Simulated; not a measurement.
# Ge6Lu6B2, a composed functional: a self-consistent calculation at fixed positions

Program: an electronic-structure code (development build), plane waves with its own PAW datasets. The cell is a known structure type with other elements put in, at an estimated volume. It was generated, and needn't be a real material.

## Input

Lengths are in Å, energies in eV and positions fractional. Keys for the starting density, mixing and convergence are left out.

```yaml
crystal:
  lattice:
    - [2.750142, 2.767544, 0.0]
    - [2.750142, -2.767544, 0.0]
    - [0.0, 0.0, -17.314072]
  atoms:
    - { symbol: Ge, position: [0.595, 0.405, 0.75] }
    - { symbol: Ge, position: [0.405, 0.595, 0.25] }
    - { symbol: Lu, position: [0.58557, 0.41443, 0.60394] }
    - { symbol: Lu, position: [0.41443, 0.58557, 0.10394] }
    - { symbol: Lu, position: [0.41443, 0.58557, 0.39606] }
    - { symbol: Lu, position: [0.58557, 0.41443, 0.89606] }
    - { symbol: Ge, position: [0.0959, 0.9041, 0.5871] }
    - { symbol: Ge, position: [0.9041, 0.0959, 0.0871] }
    - { symbol: Ge, position: [0.9041, 0.0959, 0.4129] }
    - { symbol: Ge, position: [0.0959, 0.9041, 0.9129] }
    - { symbol: B, position: [0.0, 0.0, 0.5] }
    - { symbol: B, position: [0.0, 0.0, 0.0] }
    - { symbol: Lu, position: [0.09165, 0.90835, 0.75] }
    - { symbol: Lu, position: [0.90835, 0.09165, 0.25] }
kpoints:
  mp_grid: { grid: [5, 5, 1], shift: [0.0, 0.0, 0.5] }
magnetization:
  spin_polarized: false
scf:
  occupations: { method: fermi_dirac, width: 0.0291 }
  lower_state_search: "off"
hamiltonian:
  pseudopotentials: { kind: paw }
  xc: { exchange: { rpw86: 0.13, pbe: 0.87 }, correlation: pbe }
basis:
  ecutwfc: 420
```

## Result

- Free energy: -114552.1560 eV per cell, -8182.2969 eV per atom (its zero depends on the PAW datasets)
- Energy extrapolated to zero smearing: -114552.1527 eV per cell
- Valence electrons: 240
- k-points at the start of the run: 9
- Spin: not polarised

Electrons near each atom are the smooth valence density's integral over a sphere (radii in Å: Ge 1.40, Lu 1.40, B 1.15). The spheres may overlap, only waves up to 11 Å⁻¹ are summed, and the values aren't ionic charges.

| Atom | Electrons |
|---|---|
| Ge 1 | 13.46 |
| Ge 2 | 13.46 |
| Lu 3 | 23.05 |
| Lu 4 | 23.05 |
| Lu 5 | 23.05 |
| Lu 6 | 23.05 |
| Ge 7 | 13.92 |
| Ge 8 | 13.92 |
| Ge 9 | 13.92 |
| Ge 10 | 13.92 |
| B 11 | 3.98 |
| B 12 | 3.98 |
| Lu 13 | 23.00 |
| Lu 14 | 23.00 |

Long-wave Fourier components of the smooth valence density, as its integral over the cell times exp(-iG·r), in electrons:

| h k l | d, Å | Re | Im |
|---|---|---|---|
| 0 0 2 | 8.657 | -19.4 | 0.00 |
| 0 0 4 | 4.329 | -29.1 | 0.00 |
| 0 1 0 | 3.901 | -12.2 | 0.00 |
| 1 0 0 | 3.901 | -12.2 | 0.00 |
| 0 1 1 | 3.806 | 2.43 | 0.00 |
| 0 1 -1 | 3.806 | -2.43 | 0.00 |
| 1 0 1 | 3.806 | -2.43 | 0.00 |
| 1 0 -1 | 3.806 | 2.43 | 0.00 |
| 0 1 2 | 3.557 | -10.8 | 0.00 |
| 0 1 -2 | 3.557 | -10.8 | 0.00 |
| 1 0 2 | 3.557 | -10.8 | 0.00 |
| 1 0 -2 | 3.557 | -10.8 | 0.00 |
| 0 1 3 | 3.232 | 18.9 | 0.00 |
| 0 1 -3 | 3.232 | -18.9 | 0.00 |

This state isn't known to be the ground state.
